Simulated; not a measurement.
# Sr3As3Na3, a composed functional: a self-consistent calculation at fixed positions

Program: an electronic-structure code (development build), plane waves with its own PAW datasets. The cell is strained, with displaced atoms. It was generated, and needn't be a real material.

## Input

Lengths are in Å, energies in eV and positions fractional. Keys for the starting density, mixing and convergence are left out.

```yaml
crystal:
  lattice:
    - [3.947174, 6.753897, -0.067044]
    - [-3.887307, 6.719333, 0.010569]
    - [-0.045454, -0.019095, 4.556524]
  atoms:
    - { symbol: Sr, position: [0.582522, 0.4169, 0.49476] }
    - { symbol: Sr, position: [0.423614, 0.992925, 0.494129] }
    - { symbol: Sr, position: [0.999207, 0.586787, 0.501724] }
    - { symbol: As, position: [0.008544, 0.998524, 0.510199] }
    - { symbol: As, position: [0.334839, 0.331688, 0.995151] }
    - { symbol: As, position: [0.67075, 0.667439, 0.989998] }
    - { symbol: Na, position: [0.24688, 0.74921, 0.989374] }
    - { symbol: Na, position: [0.759792, 0.000541, 0.99339] }
    - { symbol: Na, position: [0.997405, 0.241174, 0.007137] }
kpoints:
  mp_grid: { grid: [2, 2, 2], shift: [0, 0, 0] }
magnetization:
  spin_polarized: false
scf:
  occupations: { method: fermi_dirac }
hamiltonian:
  pseudopotentials: { kind: paw }
  xc:
    exchange: pbe
    correlation: pbe
    exx: [{ coeff: 0.258, omega: 1.108 }, { coeff: 0.084 }]
basis:
  ecutwfc: 420
```

## Result

The hybrid ran on the mesh above. Its free energy and density were then corrected to a 3×3×4 mesh, by adding the change that a PBE run showed between the two meshes.

- Free energy: -29677.5137 eV per cell, -3297.5015 eV per atom (its zero depends on the PAW datasets)
- Valence electrons: 102
- k-points at the start of the run: 8
- Spin: not polarised

Electrons near each atom are the smooth valence density's integral over a sphere (radii in Å: Sr 1.40, As 1.40, Na 1.40). The spheres may overlap, only waves up to 11 Å⁻¹ are summed, and the values aren't ionic charges.

| Atom | Electrons |
|---|---|
| Sr 1 | 8.01 |
| Sr 2 | 8.02 |
| Sr 3 | 8.02 |
| As 4 | 14.05 |
| As 5 | 14.06 |
| As 6 | 14.07 |
| Na 7 | 8.38 |
| Na 8 | 8.37 |
| Na 9 | 8.37 |

Long-wave Fourier components of the smooth valence density, as the integral over the cell of the density times exp(-iG·r), in electrons:

| h k l | d, Å | Re | Im |
|---|---|---|---|
| 1 0 0 | 6.798 | 2.91 | -0.08 |
| 0 1 0 | 6.746 | 2.94 | 0.60 |
| 1 1 0 | 6.736 | 3.07 | -0.06 |
| 0 0 1 | 4.556 | 15.5 | 2.09 |
| 1 -1 0 | 3.917 | 21.5 | 2.40 |
| 2 1 0 | 3.911 | 22.1 | -4.51 |
| 1 2 0 | 3.881 | 21.1 | 1.45 |
| 1 0 -1 | 3.822 | -10.8 | 0.36 |
| 0 1 1 | 3.798 | -12.6 | -0.17 |
| 1 1 -1 | 3.788 | -10.7 | 0.18 |
| 1 1 1 | 3.759 | -11.5 | 1.38 |
| 0 1 -1 | 3.753 | -9.97 | -0.93 |
| 1 0 1 | 3.748 | -10.9 | 1.04 |
| 2 0 0 | 3.399 | 3.74 | -0.13 |

This state isn't known to be the ground state.
